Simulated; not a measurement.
# F6CoSn, r2SCAN: a self-consistent calculation at fixed positions

Program: an electronic-structure code (development build), plane waves with its own PAW datasets. The cell matches entry 1537435 of the Crystallography Open Database, at 0.986 times its volume per atom.

## Input

Lengths are in Å, energies in eV and positions fractional. Keys for the starting density, mixing and convergence are left out.

```yaml
crystal:
  lattice:
    - [2.59309497, 1.49712794, 4.62221791]
    - [-2.59309497, 1.49712794, 4.62221791]
    - [0.0, -2.99424592, 4.62221791]
  atoms:
    - { symbol: F, position: [0.421, 0.809, 0.019] }
    - { symbol: F, position: [0.019, 0.421, 0.809] }
    - { symbol: F, position: [0.809, 0.019, 0.421] }
    - { symbol: F, position: [0.579, 0.191, 0.981] }
    - { symbol: F, position: [0.981, 0.579, 0.191] }
    - { symbol: F, position: [0.191, 0.981, 0.579] }
    - { symbol: Co, position: [0.5, 0.5, 0.5] }
    - { symbol: Sn, position: [0.0, 0.0, 0.0] }
kpoints:
  mp_grid: { grid: [4, 4, 4], shift: [0.0, 0.0, 0.0] }
magnetization:
  spin_polarized: true
scf:
  occupations: { method: fermi_dirac }
hamiltonian:
  pseudopotentials: { kind: paw }
  xc: r2scan
basis:
  ecutwfc: 500
```

## Result

- Free energy: -16029.6408 eV per cell, -2003.7051 eV per atom (its zero depends on the PAW datasets)
- Energy extrapolated to zero smearing: -16029.6408 eV per cell
- Valence electrons: 73
- k-points at the start of the run: 14
- Spin: collinear
- Total spin moment of the cell: about 3.0 μB

Electrons near each atom are the smooth valence density's integral over a sphere (radii in Å: F 0.96, Co 1.39, Sn 1.40). The spheres may overlap, only waves up to 11 Å⁻¹ are summed, and the values aren't ionic charges. The spin moments are the program's own, from other spheres that don't overlap.

| Atom | Electrons | Spin moment, μB |
|---|---|---|
| F 1 | 6.73 | 0.02 |
| F 2 | 6.73 | 0.02 |
| F 3 | 6.73 | 0.02 |
| F 4 | 6.73 | 0.02 |
| F 5 | 6.73 | 0.02 |
| F 6 | 6.73 | 0.02 |
| Co 7 | 15.35 | 2.77 |
| Sn 8 | 12.84 | 0.00 |

Long-wave Fourier components of the smooth valence density, as its integral over the cell times exp(-iG·r), in electrons:

| h k l | d, Å | Re | Im |
|---|---|---|---|
| 1 1 1 | 4.622 | -3.68 | 0.00 |
| 0 0 1 | 4.273 | 2.01 | 0.00 |
| 1 0 0 | 4.273 | 2.01 | 0.00 |
| 0 1 0 | 4.273 | 2.01 | 0.00 |
| 1 0 1 | 3.770 | 18.7 | 0.00 |
| 0 1 1 | 3.770 | 18.7 | 0.00 |
| 1 1 0 | 3.770 | 18.7 | 0.00 |
| 1 1 2 | 2.744 | 22.8 | 0.00 |
| 2 1 1 | 2.744 | 22.8 | 0.00 |
| 1 2 1 | 2.744 | 22.8 | 0.00 |
| 1 -1 0 | 2.593 | 5.16 | 0.00 |
| 1 0 -1 | 2.593 | 5.16 | 0.00 |
| 0 1 -1 | 2.593 | 5.16 | 0.00 |
| 2 1 2 | 2.360 | -8.95 | 0.00 |

This state isn't known to be the ground state.
